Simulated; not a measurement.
# Fe2AlB2, PBEsol: a self-consistent calculation at fixed positions

Program: an electronic-structure code (development build), plane waves with its own PAW datasets. The cell is a slab in vacuum. It was generated, and needn't be a real material.

## Input

Lengths are in Å, energies in eV and positions fractional. Keys for the starting density, mixing and convergence are left out.

```yaml
crystal:
  lattice:
    - [2.823582, 0.0, 0.0]
    - [-0.0242, -6.969075, 0.0]
    - [0.0, 0.0, 13.26202]
  atoms:
    - { symbol: Fe, position: [0.967473, 0.896326, 0.127758], spin: 4.0 }
    - { symbol: Fe, position: [0.972504, 0.502343, 0.149811], spin: 4.0 }
    - { symbol: Al, position: [0.519724, 0.192684, 0.134528] }
    - { symbol: B, position: [0.489783, 0.686965, 0.067543] }
    - { symbol: B, position: [0.480081, 0.436748, 0.022083] }
kpoints:
  mp_grid: { grid: [6, 3, 1], shift: [0.0, 0.5, 0.0] }
magnetization:
  spin_polarized: true
scf:
  occupations: { method: fermi_dirac }
hamiltonian:
  pseudopotentials: { kind: paw }
  xc: pbesol
basis:
  ecutwfc: 420
```

## Result

- Free energy: -9721.0327 eV per cell, -1944.2065 eV per atom (its zero depends on the PAW datasets)
- Energy extrapolated to zero smearing: -9720.9581 eV per cell
- Valence electrons: 41
- k-points at the start of the run: 10
- Spin: collinear
- Total spin moment of the cell: about 5.1 μB

Electrons near each atom are the smooth valence density's integral over a sphere (radii in Å: Fe 1.40, Al 1.40, B 1.15). The spheres may overlap, only waves up to 11 Å⁻¹ are summed, and the values aren't ionic charges. The spin moments are the program's own, from other spheres that don't overlap.

| Atom | Electrons | Spin moment, μB |
|---|---|---|
| Fe 1 | 15.49 | 2.25 |
| Fe 2 | 15.65 | 2.25 |
| Al 3 | 2.22 | -0.04 |
| B 4 | 2.71 | -0.05 |
| B 5 | 2.48 | 0.15 |

Long-wave Fourier components of the smooth valence density, as its integral over the cell times exp(-iG·r), in electrons:

| h k l | d, Å | Re | Im |
|---|---|---|---|
| 0 0 1 | 13.262 | 27.4 | -27.5 |
| 0 1 0 | 6.969 | -5.59 | 8.55 |
| 0 0 2 | 6.631 | -1.12 | -33.5 |
| 0 1 1 | 6.169 | 2.74 | 9.77 |
| 0 1 -1 | 6.169 | -9.05 | 2.56 |
| 0 1 2 | 4.804 | 9.67 | 3.21 |
| 0 1 -2 | 4.804 | -7.07 | -2.44 |
| 0 0 3 | 4.421 | -21.6 | -17.0 |
| 0 1 3 | 3.733 | 8.57 | -6.85 |
| 0 1 -3 | 3.733 | -3.38 | -3.65 |
| 0 2 0 | 3.485 | 14.8 | 10.8 |
| 0 2 1 | 3.370 | 16.5 | -3.77 |
| 0 2 -1 | 3.370 | 1.61 | 18.9 |
| 0 0 4 | 3.316 | -21.7 | 5.61 |

This state isn't known to be the ground state.
